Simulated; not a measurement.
# C2SrTl2, PBEsol with spin-orbit coupling: a self-consistent calculation at fixed positions

Program: an electronic-structure code (development build), plane waves with its own PAW datasets. The cell is a known structure type with other elements put in, at an estimated volume. It was generated, and needn't be a real material.

## Input

Lengths are in Å, energies in eV and positions fractional. Keys for the starting density, mixing and convergence are left out.

```yaml
crystal:
  lattice:
    - [0.0, 4.390293, 0.0]
    - [4.390293, 0.0, 0.0]
    - [2.195147, 2.195147, -5.303613]
  atoms:
    - { symbol: C, position: [0.75, 0.25, 0.5] }
    - { symbol: C, position: [0.25, 0.75, 0.5] }
    - { symbol: Sr, position: [0.0, 0.0, 0.0] }
    - { symbol: Tl, position: [0.375, 0.375, 0.25] }
    - { symbol: Tl, position: [0.625, 0.625, 0.75] }
kpoints:
  mp_grid: { grid: [5, 5, 4], shift: [0.0, 0.0, 0.0] }
magnetization:
  noncollinear: true
  spin_orbit: true
scf:
  occupations: { method: fermi_dirac }
hamiltonian:
  pseudopotentials: { kind: paw_fr }
  xc: pbesol
basis:
  ecutwfc: 420
```

## Result

- Free energy: -26640.6159 eV per cell, -5328.1232 eV per atom (its zero depends on the PAW datasets)
- Energy extrapolated to zero smearing: -26640.5879 eV per cell
- Valence electrons: 44
- k-points at the start of the run: 33
- Spin: spinor wavefunctions, with every site's spin moment under 0.01 μB

Electrons near each atom are the smooth valence density's integral over a sphere (radii in Å: C 1.06, Sr 1.40, Tl 1.40). The spheres may overlap, only waves up to 11 Å⁻¹ are summed, and the values aren't ionic charges.

| Atom | Electrons |
|---|---|
| C 1 | 3.21 |
| C 2 | 3.21 |
| Sr 3 | 8.00 |
| Tl 4 | 11.44 |
| Tl 5 | 11.44 |

Long-wave Fourier components of the smooth valence density, as its integral over the cell times exp(-iG·r), in electrons:

| h k l | d, Å | Re | Im |
|---|---|---|---|
| 0 0 1 | 5.304 | 0.53 | 0.00 |
| 1 0 0 | 4.057 | -6.58 | 0.00 |
| 0 1 0 | 4.057 | -6.58 | 0.00 |
| 0 1 1 | 4.057 | -6.58 | 0.00 |
| 1 0 1 | 4.057 | -6.58 | 0.00 |
| 1 1 1 | 3.104 | 14.3 | 0.00 |
| 1 -1 0 | 3.104 | 14.3 | 0.00 |
| 0 1 2 | 2.754 | 12.9 | 0.00 |
| 0 1 -1 | 2.754 | 12.9 | 0.00 |
| 1 0 2 | 2.754 | 12.9 | 0.00 |
| 1 0 -1 | 2.754 | 12.9 | 0.00 |
| 1 1 0 | 2.679 | 7.95 | 0.00 |
| 1 -1 -1 | 2.679 | 7.95 | 0.00 |
| 1 1 2 | 2.679 | 7.95 | 0.00 |

This state isn't known to be the ground state.
